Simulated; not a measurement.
# Hg4Br4S4Ag4, BLYP: a self-consistent calculation at fixed positions

Program: an electronic-structure code (development build), plane waves with its own PAW datasets. The cell is a known structure type with other elements put in, at an estimated volume. It was generated, and needn't be a real material.

## Input

Lengths are in Å, energies in eV and positions fractional. Keys for the starting density, mixing and convergence are left out.

```yaml
crystal:
  lattice:
    - [10.14025, 0.0, 0.0]
    - [0.0, 9.304246, 0.0]
    - [0.0, 0.0, 4.19228]
  atoms:
    - { symbol: Hg, position: [0.25, 0.22347, 0.5] }
    - { symbol: Hg, position: [0.75, 0.77653, 0.5] }
    - { symbol: Br, position: [0.25, 0.9779, 0.0] }
    - { symbol: Br, position: [0.75, 0.0221, 0.0] }
    - { symbol: Hg, position: [0.5, 0.5, 0.5] }
    - { symbol: Hg, position: [0.0, 0.5, 0.5] }
    - { symbol: S, position: [0.4852, 0.2428, 0.5] }
    - { symbol: S, position: [0.5148, 0.7572, 0.5] }
    - { symbol: S, position: [0.9852, 0.7572, 0.5] }
    - { symbol: S, position: [0.0148, 0.2428, 0.5] }
    - { symbol: Br, position: [0.25, 0.5371, 0.0] }
    - { symbol: Br, position: [0.75, 0.4629, 0.0] }
    - { symbol: Ag, position: [0.5758, 0.2064, 0.0] }
    - { symbol: Ag, position: [0.4242, 0.7936, 0.0] }
    - { symbol: Ag, position: [0.0758, 0.7936, 0.0] }
    - { symbol: Ag, position: [0.9242, 0.2064, 0.0] }
kpoints:
  mp_grid: { grid: [2, 2, 4], shift: [0.0, 0.5, 0.0] }
magnetization:
  spin_polarized: false
scf:
  occupations: { method: gaussian, width: 0.0723 }
  lower_state_search: "off"
hamiltonian:
  pseudopotentials: { kind: paw }
  xc: blyp
basis:
  ecutwfc: 420
```

## Result

- Free energy: -100594.1411 eV per cell, -6287.1338 eV per atom (its zero depends on the PAW datasets)
- Energy extrapolated to zero smearing: -100594.1411 eV per cell
- Valence electrons: 208
- k-points at the start of the run: 6
- Spin: not polarised

Electrons near each atom are the smooth valence density's integral over a sphere (radii in Å: Hg 1.40, Br 1.40, S 1.32, Ag 1.40). The spheres may overlap, only waves up to 11 Å⁻¹ are summed, and the values aren't ionic charges.

| Atom | Electrons |
|---|---|
| Hg 1 | 18.61 |
| Hg 2 | 18.61 |
| Br 3 | 6.24 |
| Br 4 | 6.24 |
| Hg 5 | 18.61 |
| Hg 6 | 18.61 |
| S 7 | 5.59 |
| S 8 | 5.59 |
| S 9 | 5.59 |
| S 10 | 5.59 |
| Br 11 | 6.07 |
| Br 12 | 6.07 |
| Ag 13 | 18.29 |
| Ag 14 | 18.29 |
| Ag 15 | 18.29 |
| Ag 16 | 18.29 |

Long-wave Fourier components of the smooth valence density, as the integral over the cell of the density times exp(-iG·r), in electrons:

| h k l | d, Å | Re | Im |
|---|---|---|---|
| 0 1 0 | 9.304 | -10.7 | 0.00 |
| 1 1 0 | 6.856 | -2.32 | 0.00 |
| 1 -1 0 | 6.856 | 2.32 | 0.00 |
| 2 0 0 | 5.070 | 34.5 | 0.00 |
| 0 2 0 | 4.652 | -50.8 | 0.00 |
| 2 1 0 | 4.452 | -26.4 | 0.00 |
| 2 -1 0 | 4.452 | -26.4 | 0.00 |
| 1 2 0 | 4.228 | 2.73 | 0.00 |
| 1 -2 0 | 4.228 | -2.73 | 0.00 |
| 0 0 1 | 4.192 | 1.46 | 0.00 |
| 0 1 1 | 3.822 | 39.7 | 0.00 |
| 0 1 -1 | 3.822 | 39.7 | 0.00 |
| 1 1 1 | 3.577 | 56.8 | 0.00 |
| 1 1 -1 | 3.577 | 56.8 | 0.00 |

This state isn't known to be the ground state.
